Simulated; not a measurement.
# Tl4I4S4, PBEsol with spin-orbit coupling: a self-consistent calculation at fixed positions

Program: an electronic-structure code (development build), plane waves with its own PAW datasets. The cell is a known structure type with other elements put in, then strained and with its atoms displaced. It was generated, and needn't be a real material.

## Input

Lengths are in Å, energies in eV and positions fractional. Keys for the starting density, mixing and convergence are left out.

```yaml
crystal:
  lattice:
    - [8.520733, 0.012261, -0.023914]
    - [0.01471, 10.19253, 0.015864]
    - [-0.011702, 0.006471, 4.16801]
  atoms:
    - { symbol: Tl, position: [0.161652, 0.119034, 0.193667] }
    - { symbol: Tl, position: [0.87123, 0.853436, 0.785173] }
    - { symbol: Tl, position: [0.646966, 0.396136, 0.214704] }
    - { symbol: Tl, position: [0.36607, 0.605274, 0.691222] }
    - { symbol: I, position: [0.483565, 0.804154, 0.287376] }
    - { symbol: I, position: [0.518235, 0.163572, 0.769038] }
    - { symbol: I, position: [0.98079, 0.671393, 0.238371] }
    - { symbol: I, position: [0.00127, 0.324278, 0.7532] }
    - { symbol: S, position: [0.802612, 0.036403, 0.239669] }
    - { symbol: S, position: [0.17647, 0.940707, 0.763501] }
    - { symbol: S, position: [0.325637, 0.451175, 0.298631] }
    - { symbol: S, position: [0.681094, 0.51259, 0.754018] }
kpoints:
  mp_grid: { grid: [2, 2, 4], shift: [0.5, 0.0, 0.0] }
magnetization:
  noncollinear: true
  spin_orbit: true
scf:
  occupations: { method: gaussian, width: 0.2993 }
hamiltonian:
  pseudopotentials: { kind: paw_fr }
  xc: pbesol
basis:
  ecutwfc: 420
```

## Result

- Free energy: -78601.4199 eV per cell, -6550.1183 eV per atom (its zero depends on the PAW datasets)
- Energy extrapolated to zero smearing: -78601.2771 eV per cell
- Valence electrons: 144
- k-points at the start of the run: 8
- Spin: spinor wavefunctions, with every site's spin moment under 0.01 μB

Electrons near each atom are the smooth valence density's integral over a sphere (radii in Å: Tl 1.40, I 1.40, S 1.32). The spheres may overlap, only waves up to 11 Å⁻¹ are summed, and the values aren't ionic charges.

| Atom | Electrons |
|---|---|
| Tl 1 | 11.15 |
| Tl 2 | 11.20 |
| Tl 3 | 11.35 |
| Tl 4 | 11.33 |
| I 5 | 15.02 |
| I 6 | 14.96 |
| I 7 | 15.05 |
| I 8 | 14.99 |
| S 9 | 4.97 |
| S 10 | 5.09 |
| S 11 | 5.24 |
| S 12 | 5.34 |

Long-wave Fourier components of the smooth valence density, as its integral over the cell times exp(-iG·r), in electrons:

| h k l | d, Å | Re | Im |
|---|---|---|---|
| 0 1 0 | 10.193 | -4.34 | 2.17 |
| 1 0 0 | 8.521 | -1.09 | 1.41 |
| 1 1 0 | 6.547 | 1.48 | -1.80 |
| 1 -1 0 | 6.528 | 1.71 | -3.77 |
| 0 2 0 | 5.096 | -14.4 | -1.36 |
| 1 2 0 | 4.379 | -21.5 | 3.58 |
| 1 -2 0 | 4.368 | 14.0 | -5.89 |
| 2 0 0 | 4.260 | 31.9 | 3.33 |
| 0 0 1 | 4.168 | 3.08 | 0.43 |
| 2 1 0 | 3.935 | -29.4 | 0.85 |
| 2 -1 0 | 3.927 | 25.4 | -7.16 |
| 0 1 1 | 3.862 | 22.4 | -4.87 |
| 0 1 -1 | 3.854 | -12.5 | -8.07 |
| 1 0 -1 | 3.752 | 7.93 | 2.51 |

This state isn't known to be the ground state.
